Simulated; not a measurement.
# Br2Ba2O2Pd, r2SCAN0: a self-consistent calculation at fixed positions

Program: an electronic-structure code (development build), plane waves with its own PAW datasets. The cell is a known structure type with other elements put in, at an estimated volume. It was generated, and needn't be a real material.

## Input

Lengths are in Å, energies in eV and positions fractional. Keys for the starting density, mixing and convergence are left out.

```yaml
crystal:
  lattice:
    - [0.0, 4.573087, 0.0]
    - [4.573087, 0.0, 0.0]
    - [2.286543, 2.286543, -7.757998]
  atoms:
    - { symbol: Br, position: [0.75, 0.25, 0.5] }
    - { symbol: Br, position: [0.25, 0.75, 0.5] }
    - { symbol: Ba, position: [0.3652, 0.3652, 0.2696] }
    - { symbol: Ba, position: [0.6348, 0.6348, 0.7304] }
    - { symbol: O, position: [0.5, 0.0, 0.0] }
    - { symbol: O, position: [0.0, 0.5, 0.0] }
    - { symbol: Pd, position: [0.0, 0.0, 0.0] }
kpoints:
  mp_grid: { grid: [3, 3, 1], shift: [0, 0, 0] }
magnetization:
  spin_polarized: false
scf:
  occupations: { method: fermi_dirac, width: 0.011 }
hamiltonian:
  pseudopotentials: { kind: paw }
  xc: r2scan0
basis:
  ecutwfc: 500
```

## Result

The hybrid ran on the mesh above. Its free energy and density were then corrected to a 4×4×3 mesh, by adding the change that an r2SCAN run showed between the two meshes.

- Free energy: -25639.7324 eV per cell, -3662.8189 eV per atom (its zero depends on the PAW datasets)
- Valence electrons: 64
- k-points at the start of the run: 4
- Spin: not polarised

Electrons near each atom are the smooth valence density's integral over a sphere (radii in Å: Br 1.40, Ba 1.40, O 0.95, Pd 1.40). The spheres may overlap, only waves up to 11 Å⁻¹ are summed, and the values aren't ionic charges.

| Atom | Electrons |
|---|---|
| Br 1 | 6.39 |
| Br 2 | 6.39 |
| Ba 3 | 7.41 |
| Ba 4 | 7.41 |
| O 5 | 5.52 |
| O 6 | 5.52 |
| Pd 7 | 16.82 |

Long-wave Fourier components of the smooth valence density, as its integral over the cell times exp(-iG·r), in electrons:

| h k l | d, Å | Re | Im |
|---|---|---|---|
| 0 0 1 | 7.758 | 14.1 | 0.00 |
| 0 1 0 | 4.386 | 6.71 | 0.00 |
| 0 1 1 | 4.386 | 6.70 | 0.00 |
| 1 0 0 | 4.386 | 6.71 | 0.00 |
| 1 0 1 | 4.386 | 6.70 | 0.00 |
| 0 0 2 | 3.879 | 22.8 | 0.00 |
| 0 1 2 | 3.426 | 19.7 | 0.00 |
| 1 0 2 | 3.426 | 19.7 | 0.00 |
| 0 1 -1 | 3.426 | 19.7 | 0.00 |
| 1 0 -1 | 3.426 | 19.7 | 0.00 |
| 1 1 1 | 3.234 | 3.79 | 0.00 |
| 1 -1 0 | 3.234 | 3.79 | 0.00 |
| 1 1 0 | 2.985 | 7.44 | 0.00 |
| 1 1 2 | 2.985 | 7.44 | 0.00 |

This state isn't known to be the ground state.
